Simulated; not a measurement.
# As2Mg2Na2, PBE: a self-consistent calculation at fixed positions

Program: an electronic-structure code (development build), plane waves with its own PAW datasets. The cell is strained, with displaced atoms. It was generated, and needn't be a real material.

## Input

Lengths are in Å, energies in eV and positions fractional. Keys for the starting density, mixing and convergence are left out.

```yaml
crystal:
  lattice:
    - [4.319887, 0.023173, -0.050493]
    - [0.023173, 4.324441, 0.023617]
    - [-0.081507, 0.038123, 6.860304]
  atoms:
    - { symbol: As, position: [0.265243, 0.221762, 0.213277] }
    - { symbol: As, position: [0.746133, 0.756931, 0.82124] }
    - { symbol: Mg, position: [0.733846, 0.248171, 0.029825] }
    - { symbol: Mg, position: [0.236652, 0.710541, 0.978982] }
    - { symbol: Na, position: [0.222662, 0.20651, 0.630854] }
    - { symbol: Na, position: [0.738379, 0.763184, 0.359355] }
kpoints:
  mp_grid: { grid: [4, 4, 3], shift: [0.5, 0.5, 0.0] }
magnetization:
  spin_polarized: false
scf:
  occupations: { method: fermi_dirac }
  lower_state_search: "off"
hamiltonian:
  pseudopotentials: { kind: paw }
  xc: pbe
basis:
  ecutwfc: 420
```

## Result

- Free energy: -16535.7855 eV per cell, -2755.9642 eV per atom (its zero depends on the PAW datasets)
- Energy extrapolated to zero smearing: -16535.7855 eV per cell
- Valence electrons: 68
- k-points at the start of the run: 24
- Spin: not polarised

Electrons near each atom are the smooth valence density's integral over a sphere (radii in Å: As 1.40, Mg 1.40, Na 1.40). The spheres may overlap, only waves up to 11 Å⁻¹ are summed, and the values aren't ionic charges.

| Atom | Electrons |
|---|---|
| As 1 | 14.26 |
| As 2 | 14.31 |
| Mg 3 | 9.28 |
| Mg 4 | 9.28 |
| Na 5 | 8.25 |
| Na 6 | 8.26 |

Long-wave Fourier components of the smooth valence density, as the integral over the cell of the density times exp(-iG·r), in electrons:

| h k l | d, Å | Re | Im |
|---|---|---|---|
| 0 0 1 | 6.859 | 16.3 | -1.86 |
| 0 1 0 | 4.324 | 3.45 | 0.20 |
| 1 0 0 | 4.319 | -0.91 | 0.14 |
| 1 0 -1 | 3.694 | 7.41 | 0.20 |
| 0 1 1 | 3.676 | -16.0 | 1.56 |
| 0 1 -1 | 3.639 | 10.3 | 3.20 |
| 1 0 1 | 3.616 | -9.23 | 4.89 |
| 0 0 2 | 3.429 | -4.42 | 2.79 |
| 1 1 0 | 3.072 | -19.4 | -0.31 |
| 1 -1 0 | 3.039 | 19.1 | -1.19 |
| 1 1 -1 | 2.813 | 13.8 | 3.79 |
| 1 -1 -1 | 2.804 | -13.5 | 0.20 |
| 1 1 1 | 2.795 | 15.8 | 5.71 |
| 1 -1 1 | 2.754 | -17.5 | -0.21 |

This state isn't known to be the ground state.
